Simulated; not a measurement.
# Sb2Re2, PBE +U: a self-consistent calculation at fixed positions

Program: an electronic-structure code (development build), plane waves with its own PAW datasets. The cell is a known structure type with other elements put in, at an estimated volume. It was generated, and needn't be a real material.

## Input

Lengths are in Å, energies in eV and positions fractional. Keys for the starting density, mixing and convergence are left out.

```yaml
crystal:
  lattice:
    - [2.68508003, 5.37016006, 2.68508003]
    - [2.68508003, 0.0, 2.68508003]
    - [-2.68508003, 0.0, 2.68508003]
  atoms:
    - { symbol: Sb, position: [0.0, 0.0, 0.0] }
    - { symbol: Sb, position: [0.5, 0.0, 0.5] }
    - { symbol: Re, position: [0.0, 0.5, 0.5] }
    - { symbol: Re, position: [0.5, 0.5, 0.0] }
  symmetry: { detect: false, time_reversal: true }
kpoints:
  mp_grid: { grid: [4, 6, 5], shift: [0.0, 0.5, 0.0] }
magnetization:
  spin_polarized: true
scf:
  occupations: { method: fermi_dirac }
  lower_state_search: "off"
hamiltonian:
  pseudopotentials: { kind: paw }
  xc: pbe
  hubbard:
    projectors: all-electron-ortho-atomic
    sites: [{ species: Re, l: d, u_eff: 2.71 }]
basis:
  ecutwfc: 420
```

## Result

- Free energy: -34694.5556 eV per cell, -8673.6389 eV per atom (its zero depends on the PAW datasets)
- Energy extrapolated to zero smearing: -34694.5210 eV per cell
- Valence electrons: 60
- k-points at the start of the run: 60
- Spin: collinear
- Total spin moment of the cell: about 4.3 μB

Electrons near each atom are the smooth valence density's integral over a sphere (radii in Å: Sb 1.40, Re 1.40). The spheres may overlap, only waves up to 11 Å⁻¹ are summed, and the values aren't ionic charges. The spin moments are the program's own, from other spheres that don't overlap.

| Atom | Electrons | Spin moment, μB |
|---|---|---|
| Sb 1 | 13.51 | -0.04 |
| Sb 2 | 13.51 | -0.04 |
| Re 3 | 13.73 | 2.00 |
| Re 4 | 13.78 | 1.55 |

Long-wave Fourier components of the smooth valence density, as its integral over the cell times exp(-iG·r), in electrons:

| h k l | d, Å | Re | Im |
|---|---|---|---|
| 1 0 0 | 5.370 | -0.03 | 0.00 |
| 0 0 1 | 3.797 | 0.06 | 0.00 |
| 1 1 0 | 3.797 | 0.05 | 0.00 |
| 0 1 0 | 3.100 | 1.11 | 0.00 |
| 1 0 1 | 3.100 | 1.11 | 0.00 |
| 1 0 -1 | 3.100 | 1.11 | 0.00 |
| 2 1 0 | 3.100 | 1.11 | 0.00 |
| 1 1 1 | 2.685 | 30.6 | 0.00 |
| 1 1 -1 | 2.685 | 30.5 | 0.00 |
| 2 0 0 | 2.685 | 30.5 | 0.00 |
| 0 1 1 | 2.402 | -0.07 | 0.00 |
| 0 1 -1 | 2.402 | 0.04 | 0.00 |
| 2 1 1 | 2.402 | -0.07 | 0.00 |
| 2 1 -1 | 2.402 | 0.04 | 0.00 |

This state isn't known to be the ground state.
